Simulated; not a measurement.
# B3Tl9Li3, r2SCAN: a self-consistent calculation at fixed positions

Program: an electronic-structure code (development build), plane waves with its own PAW datasets. The cell is a known structure type with other elements put in, then strained and with its atoms displaced. It was generated, and needn't be a real material.

## Input

Lengths are in Å, energies in eV and positions fractional. Keys for the starting density, mixing and convergence are left out.

```yaml
crystal:
  lattice:
    - [5.449507, 9.439917, 0.003425]
    - [-5.461018, 9.446563, 0.001862]
    - [0.000468, 0.000915, 3.274563]
  atoms:
    - { symbol: B, position: [0.011124, 0.003708, 0.503524] }
    - { symbol: B, position: [0.33773, 0.331692, 0.063507] }
    - { symbol: B, position: [0.648043, 0.673324, 0.956897] }
    - { symbol: Tl, position: [0.491424, 0.316035, 0.492748] }
    - { symbol: Tl, position: [0.335842, 0.147849, 0.494254] }
    - { symbol: Tl, position: [0.176939, 0.498264, 0.493429] }
    - { symbol: Tl, position: [0.852286, 0.656785, 0.494275] }
    - { symbol: Tl, position: [0.475767, 0.835602, 0.556714] }
    - { symbol: Tl, position: [0.662445, 0.484434, 0.491081] }
    - { symbol: Li, position: [0.333124, 0.673575, 0.947166] }
    - { symbol: Li, position: [0.664921, 0.010166, 0.934998] }
    - { symbol: Li, position: [0.02402, 0.307583, 0.965259] }
    - { symbol: Tl, position: [0.836599, 0.185478, 0.058638] }
    - { symbol: Tl, position: [0.176587, 0.999486, 0.95904] }
    - { symbol: Tl, position: [0.987085, 0.834324, 0.048404] }
kpoints:
  mp_grid: { grid: [2, 2, 6], shift: [0.0, 0.5, 0.0] }
magnetization:
  spin_polarized: false
scf:
  occupations: { method: gaussian, width: 0.0911 }
  lower_state_search: "off"
hamiltonian:
  pseudopotentials: { kind: paw }
  xc: r2scan
basis:
  ecutwfc: 500
```

## Result

- Free energy: -104201.7139 eV per cell, -6946.7809 eV per atom (its zero depends on the PAW datasets)
- Energy extrapolated to zero smearing: -104201.6980 eV per cell
- Valence electrons: 135
- k-points at the start of the run: 12
- Spin: not polarised

Electrons near each atom are the smooth valence density's integral over a sphere (radii in Å: B 1.15, Tl 1.40, Li 1.40). The spheres may overlap, only waves up to 11 Å⁻¹ are summed, and the values aren't ionic charges.

| Atom | Electrons |
|---|---|
| B 1 | 2.52 |
| B 2 | 2.75 |
| B 3 | 2.46 |
| Tl 4 | 11.52 |
| Tl 5 | 11.37 |
| Tl 6 | 11.42 |
| Tl 7 | 11.29 |
| Tl 8 | 11.42 |
| Tl 9 | 11.33 |
| Li 10 | 2.34 |
| Li 11 | 2.33 |
| Li 12 | 2.38 |
| Tl 13 | 11.36 |
| Tl 14 | 11.44 |
| Tl 15 | 11.33 |

Long-wave Fourier components of the smooth valence density, as its integral over the cell times exp(-iG·r), in electrons:

| h k l | d, Å | Re | Im |
|---|---|---|---|
| 0 1 0 | 9.452 | 1.36 | -2.58 |
| 1 1 0 | 9.443 | 0.46 | -1.28 |
| 1 0 0 | 9.442 | -0.65 | -3.97 |
| 1 2 0 | 5.456 | 15.0 | -23.7 |
| 1 -1 0 | 5.455 | 14.1 | -24.0 |
| 2 1 0 | 5.450 | 14.2 | 23.7 |
| 0 2 0 | 4.726 | -1.19 | 0.40 |
| 2 2 0 | 4.722 | -6.72 | -6.69 |
| 2 0 0 | 4.721 | 0.97 | 6.79 |
| 1 3 0 | 3.572 | -2.96 | 2.84 |
| 1 -2 0 | 3.572 | 0.23 | -1.77 |
| 2 3 0 | 3.571 | -3.69 | 2.32 |
| 2 -1 0 | 3.570 | 3.85 | 0.20 |
| 3 2 0 | 3.568 | 8.62 | 4.51 |

This state isn't known to be the ground state.
